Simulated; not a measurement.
# ITmO4Bi2Si2La2Ru2, PBE: a self-consistent calculation at fixed positions

Program: an electronic-structure code (development build), plane waves with its own PAW datasets. The cell is a stack of two films. It was generated, and needn't be a real material.

## Input

Lengths are in Å, energies in eV and positions fractional. Keys for the starting density, mixing and convergence are left out.

```yaml
crystal:
  lattice:
    - [4.185989, 0.001984, -0.007832]
    - [0.004077, 8.668461, -0.055727]
    - [-0.017204, -0.059569, 8.925125]
  atoms:
    - { symbol: I, position: [0.366851, 0.168482, 0.367763] }
    - { symbol: Tm, position: [0.468602, 0.668239, 0.338039] }
    - { symbol: O, position: [0.39341, 0.553934, 0.130045] }
    - { symbol: O, position: [0.923773, 0.532153, 0.394546] }
    - { symbol: O, position: [0.453935, 0.791477, 0.10851] }
    - { symbol: O, position: [0.931941, 0.818433, 0.334737] }
    - { symbol: Bi, position: [0.885995, 0.422038, 0.11632] }
    - { symbol: Bi, position: [0.91993, 0.926646, 0.115853] }
    - { symbol: Si, position: [0.681964, 0.097387, 0.847634] }
    - { symbol: Si, position: [0.305574, 0.742635, 0.663033] }
    - { symbol: La, position: [0.77401, 0.600105, 0.849003] }
    - { symbol: La, position: [0.248647, 0.25746, 0.687385] }
    - { symbol: Ru, position: [0.796939, 0.934057, 0.649245] }
    - { symbol: Ru, position: [0.264251, 0.936759, 0.88287] }
kpoints:
  mp_grid: { grid: [4, 2, 2], shift: [0.0, 0.5, 0.0] }
magnetization:
  spin_polarized: false
scf:
  occupations: { method: fermi_dirac }
  lower_state_search: "off"
hamiltonian:
  pseudopotentials: { kind: paw }
  xc: pbe
basis:
  ecutwfc: 420
```

## Result

- Free energy: -73013.2582 eV per cell, -5215.2327 eV per atom (its zero depends on the PAW datasets)
- Energy extrapolated to zero smearing: -73012.8941 eV per cell
- Valence electrons: 156
- k-points at the start of the run: 8
- Spin: not polarised

Electrons near each atom are the smooth valence density's integral over a sphere (radii in Å: I 1.40, Tm 1.40, O 0.95, Bi 1.40, Si 1.40, La 1.40, Ru 1.40). The spheres may overlap, only waves up to 11 Å⁻¹ are summed, and the values aren't ionic charges.

| Atom | Electrons |
|---|---|
| I 1 | 15.09 |
| Tm 2 | 20.93 |
| O 3 | 5.58 |
| O 4 | 5.44 |
| O 5 | 5.53 |
| O 6 | 5.53 |
| Bi 7 | 12.72 |
| Bi 8 | 12.84 |
| Si 9 | 3.74 |
| Si 10 | 3.24 |
| La 11 | 8.27 |
| La 12 | 8.25 |
| Ru 13 | 14.93 |
| Ru 14 | 15.20 |

Long-wave Fourier components of the smooth valence density, as its integral over the cell times exp(-iG·r), in electrons:

| h k l | d, Å | Re | Im |
|---|---|---|---|
| 0 0 1 | 8.925 | 3.55 | -20.4 |
| 0 1 0 | 8.668 | 12.1 | 28.2 |
| 0 1 -1 | 6.259 | -8.69 | -17.6 |
| 0 1 1 | 6.178 | 10.6 | 28.0 |
| 0 0 2 | 4.462 | -19.0 | 10.5 |
| 0 2 0 | 4.334 | 8.11 | 1.44 |
| 1 0 0 | 4.186 | -7.39 | -1.99 |
| 0 1 -2 | 3.989 | 7.34 | -2.06 |
| 0 1 2 | 3.946 | -6.10 | -9.39 |
| 0 2 -1 | 3.919 | 36.6 | 11.6 |
| 0 2 1 | 3.879 | 5.42 | 34.9 |
| 1 0 -1 | 3.795 | 14.1 | -8.83 |
| 1 0 1 | 3.784 | 9.03 | 12.9 |
| 1 1 0 | 3.771 | -3.38 | -13.6 |

This state isn't known to be the ground state.
